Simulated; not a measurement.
# FeO3Y, r2SCAN: a self-consistent calculation at fixed positions

Program: an electronic-structure code (development build), plane waves with its own PAW datasets. The cell is a known structure type with other elements put in, at an estimated volume. It was generated, and needn't be a real material.

## Input

Lengths are in Å, energies in eV and positions fractional. Keys for the starting density, mixing and convergence are left out.

```yaml
crystal:
  lattice:
    - [4.0559062, 0.0, 0.0]
    - [0.0, 4.0559062, 0.0]
    - [0.0, 0.0, 4.0559062]
  atoms:
    - { symbol: Fe, position: [0.0, 0.0, 0.0], spin: 5.0 }
    - { symbol: O, position: [0.5, 0.0, 0.0] }
    - { symbol: O, position: [0.0, 0.5, 0.0] }
    - { symbol: O, position: [0.0, 0.0, 0.5] }
    - { symbol: "Y", position: [0.5, 0.5, 0.5] }
kpoints:
  mp_grid: { grid: [5, 5, 5], shift: [0.5, 0.5, 0.5] }
magnetization:
  spin_polarized: true
scf:
  occupations: { method: fermi_dirac, width: 0.0266 }
hamiltonian:
  pseudopotentials: { kind: paw }
  xc: r2scan
basis:
  ecutwfc: 500
```

## Result

- Free energy: -10054.8863 eV per cell, -2010.9773 eV per atom (its zero depends on the PAW datasets)
- Energy extrapolated to zero smearing: -10054.8839 eV per cell
- Valence electrons: 45
- k-points at the start of the run: 10
- Spin: collinear
- Total spin moment of the cell: about 4.8 μB

Electrons near each atom are the smooth valence density's integral over a sphere (radii in Å: Fe 1.40, O 0.95, Y 1.40). The spheres may overlap, only waves up to 11 Å⁻¹ are summed, and the values aren't ionic charges. The spin moments are the program's own, from other spheres that don't overlap.

| Atom | Electrons | Spin moment, μB |
|---|---|---|
| Fe 1 | 15.75 | 3.89 |
| O 2 | 5.66 | 0.20 |
| O 3 | 5.66 | 0.20 |
| O 4 | 5.66 | 0.20 |
| Y 5 | 8.41 | -0.01 |

Long-wave Fourier components of the smooth valence density, as the integral over the cell of the density times exp(-iG·r), in electrons:

| h k l | d, Å | Re | Im |
|---|---|---|---|
| 0 0 1 | 4.056 | 11.3 | 0.00 |
| 0 1 0 | 4.056 | 11.3 | 0.00 |
| 1 0 0 | 4.056 | 11.3 | 0.00 |
| 0 1 1 | 2.868 | 11.3 | 0.00 |
| 0 1 -1 | 2.868 | 11.3 | 0.00 |
| 1 0 1 | 2.868 | 11.3 | 0.00 |
| 1 0 -1 | 2.868 | 11.3 | 0.00 |
| 1 1 0 | 2.868 | 11.3 | 0.00 |
| 1 -1 0 | 2.868 | 11.3 | 0.00 |
| 1 1 1 | 2.342 | -5.25 | 0.00 |
| 1 1 -1 | 2.342 | -5.25 | 0.00 |
| 1 -1 1 | 2.342 | -5.25 | 0.00 |
| 1 -1 -1 | 2.342 | -5.25 | 0.00 |
| 0 0 2 | 2.028 | 20.6 | 0.00 |

This state isn't known to be the ground state.
